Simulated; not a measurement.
# F6B2Sc2, r2SCANh: a self-consistent calculation at fixed positions

Program: an electronic-structure code (development build), plane waves with its own PAW datasets. The cell is a known structure type with other elements put in, then strained and with its atoms displaced. It was generated, and needn't be a real material.

## Input

Lengths are in Å, energies in eV and positions fractional. Keys for the starting density, mixing and convergence are left out.

```yaml
crystal:
  lattice:
    - [4.921777, -0.006129, 0.00618]
    - [-2.466196, 4.295169, 0.012171]
    - [-2.456036, 1.452647, 5.274385]
  atoms:
    - { symbol: F, position: [0.956795, 0.753707, 0.745082] }
    - { symbol: F, position: [0.24705, 0.467316, 0.748685] }
    - { symbol: F, position: [0.540165, 0.022936, 0.760556] }
    - { symbol: F, position: [0.041727, 0.259292, 0.24798] }
    - { symbol: F, position: [0.749762, 0.542202, 0.24579] }
    - { symbol: F, position: [0.462557, 0.971538, 0.22741] }
    - { symbol: B, position: [0.233222, 0.748002, 0.75153] }
    - { symbol: B, position: [0.764812, 0.230163, 0.260248] }
    - { symbol: Sc, position: [0.989459, 0.992093, 0.990878] }
    - { symbol: Sc, position: [0.508408, 0.500799, 0.498378] }
kpoints:
  mp_grid: { grid: [3, 3, 2], shift: [0, 0, 0] }
magnetization:
  spin_polarized: false
scf:
  occupations: { method: fermi_dirac }
hamiltonian:
  pseudopotentials: { kind: paw }
  xc: r2scanh
basis:
  ecutwfc: 500
```

## Result

The hybrid ran on the mesh above. Its free energy and density were then corrected to a 5×4×4 mesh, by adding the change that an r2SCAN run showed between the two meshes.

- Free energy: -9446.3285 eV per cell, -944.6328 eV per atom (its zero depends on the PAW datasets)
- Valence electrons: 70
- k-points at the start of the run: 10
- Spin: not polarised

Electrons near each atom are the smooth valence density's integral over a sphere (radii in Å: F 0.96, B 1.15, Sc 1.40). The spheres may overlap, only waves up to 11 Å⁻¹ are summed, and the values aren't ionic charges.

| Atom | Electrons |
|---|---|
| F 1 | 6.94 |
| F 2 | 6.88 |
| F 3 | 6.88 |
| F 4 | 6.94 |
| F 5 | 6.84 |
| F 6 | 6.89 |
| B 7 | 5.03 |
| B 8 | 5.00 |
| Sc 9 | 9.76 |
| Sc 10 | 9.66 |

Long-wave Fourier components of the smooth valence density, as its integral over the cell times exp(-iG·r), in electrons:

| h k l | d, Å | Re | Im |
|---|---|---|---|
| 0 0 1 | 5.272 | 1.02 | 0.47 |
| 0 1 0 | 4.135 | 0.26 | 1.03 |
| 1 -1 -1 | 4.128 | -0.62 | 0.19 |
| 1 0 0 | 4.124 | 0.55 | 1.13 |
| 0 1 1 | 3.784 | 5.43 | 1.22 |
| 1 -1 0 | 3.758 | 5.33 | 0.61 |
| 1 0 -1 | 3.745 | 4.42 | -0.73 |
| 1 0 1 | 2.908 | 18.6 | 0.41 |
| 1 -1 -2 | 2.905 | 20.2 | -1.94 |
| 0 1 -1 | 2.898 | 21.5 | -0.32 |
| 0 0 2 | 2.636 | -19.7 | -0.52 |
| 0 1 2 | 2.555 | 0.99 | 0.04 |
| 1 -1 1 | 2.541 | -1.54 | 0.62 |
| 1 0 -2 | 2.534 | 0.08 | -0.32 |

This state isn't known to be the ground state.
